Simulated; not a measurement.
# MnHf3C4, PBE: a self-consistent calculation at fixed positions

Program: an electronic-structure code (development build), plane waves with its own PAW datasets. The cell is a known structure type with other elements put in, then strained and with its atoms displaced. It was generated, and needn't be a real material.

## Input

Lengths are in Å, energies in eV and positions fractional. Keys for the starting density, mixing and convergence are left out.

```yaml
crystal:
  lattice:
    - [-0.025656, 4.540267, 0.005544]
    - [3.546464, -0.019918, -0.01511]
    - [1.787091, 2.252573, -6.267795]
  atoms:
    - { symbol: Mn, position: [0.00461, 0.482885, 0.001064] }
    - { symbol: Hf, position: [0.508773, 0.002324, 0.016344] }
    - { symbol: Hf, position: [0.819329, 0.80847, 0.363756] }
    - { symbol: Hf, position: [0.208927, 0.171751, 0.624581] }
    - { symbol: C, position: [0.468739, 0.624416, 0.771043] }
    - { symbol: C, position: [0.780187, 0.648104, 0.748007] }
    - { symbol: C, position: [0.548924, 0.394974, 0.223854] }
    - { symbol: C, position: [0.203867, 0.384848, 0.240171] }
kpoints:
  mp_grid: { grid: [4, 5, 3], shift: [0.5, 0.0, 0.5] }
magnetization:
  spin_polarized: false
scf:
  occupations: { method: fermi_dirac }
  lower_state_search: "off"
hamiltonian:
  pseudopotentials: { kind: paw }
  xc: pbe
basis:
  ecutwfc: 420
```

## Result

- Free energy: -52068.9364 eV per cell, -6508.6171 eV per atom (its zero depends on the PAW datasets)
- Energy extrapolated to zero smearing: -52068.8687 eV per cell
- Valence electrons: 109
- k-points at the start of the run: 30
- Spin: not polarised

Electrons near each atom are the smooth valence density's integral over a sphere (radii in Å: Mn 1.40, Hf 1.40, C 1.06). The spheres may overlap, only waves up to 11 Å⁻¹ are summed, and the values aren't ionic charges.

| Atom | Electrons |
|---|---|
| Mn 1 | 15.05 |
| Hf 2 | 24.22 |
| Hf 3 | 24.01 |
| Hf 4 | 23.90 |
| C 5 | 4.21 |
| C 6 | 4.16 |
| C 7 | 4.06 |
| C 8 | 4.02 |

Long-wave Fourier components of the smooth valence density, as its integral over the cell times exp(-iG·r), in electrons:

| h k l | d, Å | Re | Im |
|---|---|---|---|
| 0 0 1 | 6.263 | 6.31 | -3.67 |
| 1 0 0 | 4.271 | 1.31 | -0.04 |
| 1 0 1 | 4.265 | 5.57 | 1.31 |
| 0 1 1 | 3.420 | 13.7 | -1.51 |
| 0 1 0 | 3.405 | 15.7 | 0.13 |
| 0 0 2 | 3.131 | 16.2 | -4.47 |
| 1 0 -1 | 3.077 | -36.5 | 3.16 |
| 1 0 2 | 3.070 | -36.9 | 4.34 |
| 1 -1 0 | 2.810 | 11.0 | -2.54 |
| 1 1 1 | 2.780 | 11.2 | 2.17 |
| 0 1 2 | 2.714 | -18.9 | -8.75 |
| 0 1 -1 | 2.692 | -18.8 | -1.10 |
| 1 -1 -1 | 2.572 | -47.0 | 4.11 |
| 1 -1 1 | 2.556 | -43.1 | 6.31 |

This state isn't known to be the ground state.
